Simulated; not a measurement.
# K3Pb2Cd2, PBE: a self-consistent calculation at fixed positions

Program: an electronic-structure code (development build), plane waves with its own PAW datasets. The cell is a crystal's, with a point defect. It was generated, and needn't be a real material.

## Input

Lengths are in Å, energies in eV and positions fractional. Keys for the starting density, mixing and convergence are left out.

```yaml
crystal:
  lattice:
    - [-6.396926, -0.025391, -0.004402]
    - [-0.013176, -4.244756, 5.502423]
    - [0.020644, 4.181754, 5.452953]
  atoms:
    - { symbol: K, position: [0.242223, 0.998676, 0.336629] }
    - { symbol: K, position: [0.760223, 0.960864, 0.681027] }
    - { symbol: K, position: [0.237295, 0.702644, 0.936582] }
    - { symbol: Pb, position: [0.758679, 0.788497, 0.225557] }
    - { symbol: Pb, position: [0.259123, 0.222764, 0.763346] }
    - { symbol: Cd, position: [0.99518, 0.492859, 0.473368] }
    - { symbol: Cd, position: [0.491319, 0.489474, 0.483065] }
kpoints:
  mp_grid: { grid: [3, 3, 3], shift: [0.0, 0.0, 0.0] }
magnetization:
  spin_polarized: false
scf:
  occupations: { method: fermi_dirac }
  lower_state_search: "off"
hamiltonian:
  pseudopotentials: { kind: paw }
  xc: pbe
basis:
  ecutwfc: 420
```

## Result

- Free energy: -44935.1998 eV per cell, -6419.3143 eV per atom (its zero depends on the PAW datasets)
- Energy extrapolated to zero smearing: -44935.1090 eV per cell
- Valence electrons: 95
- k-points at the start of the run: 14
- Spin: not polarised

Electrons near each atom are the smooth valence density's integral over a sphere (radii in Å: K 1.40, Pb 1.40, Cd 1.40). The spheres may overlap, only waves up to 11 Å⁻¹ are summed, and the values aren't ionic charges.

| Atom | Electrons |
|---|---|
| K 1 | 7.83 |
| K 2 | 7.83 |
| K 3 | 7.83 |
| Pb 4 | 12.09 |
| Pb 5 | 12.09 |
| Cd 6 | 18.74 |
| Cd 7 | 18.73 |

Long-wave Fourier components of the smooth valence density, as its integral over the cell times exp(-iG·r), in electrons:

| h k l | d, Å | Re | Im |
|---|---|---|---|
| 0 1 0 | 6.717 | -18.6 | 7.00 |
| 0 0 1 | 6.642 | -33.3 | -1.52 |
| 1 0 0 | 6.397 | 1.44 | -7.94 |
| 0 1 1 | 5.477 | 44.4 | 11.6 |
| 1 1 0 | 4.645 | -15.3 | 4.98 |
| 1 0 -1 | 4.624 | -11.5 | -2.42 |
| 1 -1 0 | 4.620 | 16.4 | 0.72 |
| 1 0 1 | 4.591 | 12.0 | -6.11 |
| 0 1 -1 | 4.213 | 9.14 | 4.17 |
| 1 -1 -1 | 4.163 | 2.81 | 1.91 |
| 1 1 1 | 4.158 | -4.53 | 3.85 |
| 1 1 -1 | 3.531 | 10.5 | 0.79 |
| 1 -1 1 | 3.506 | -10.9 | 1.96 |
| 0 2 1 | 3.365 | -33.3 | -13.2 |

This state isn't known to be the ground state.
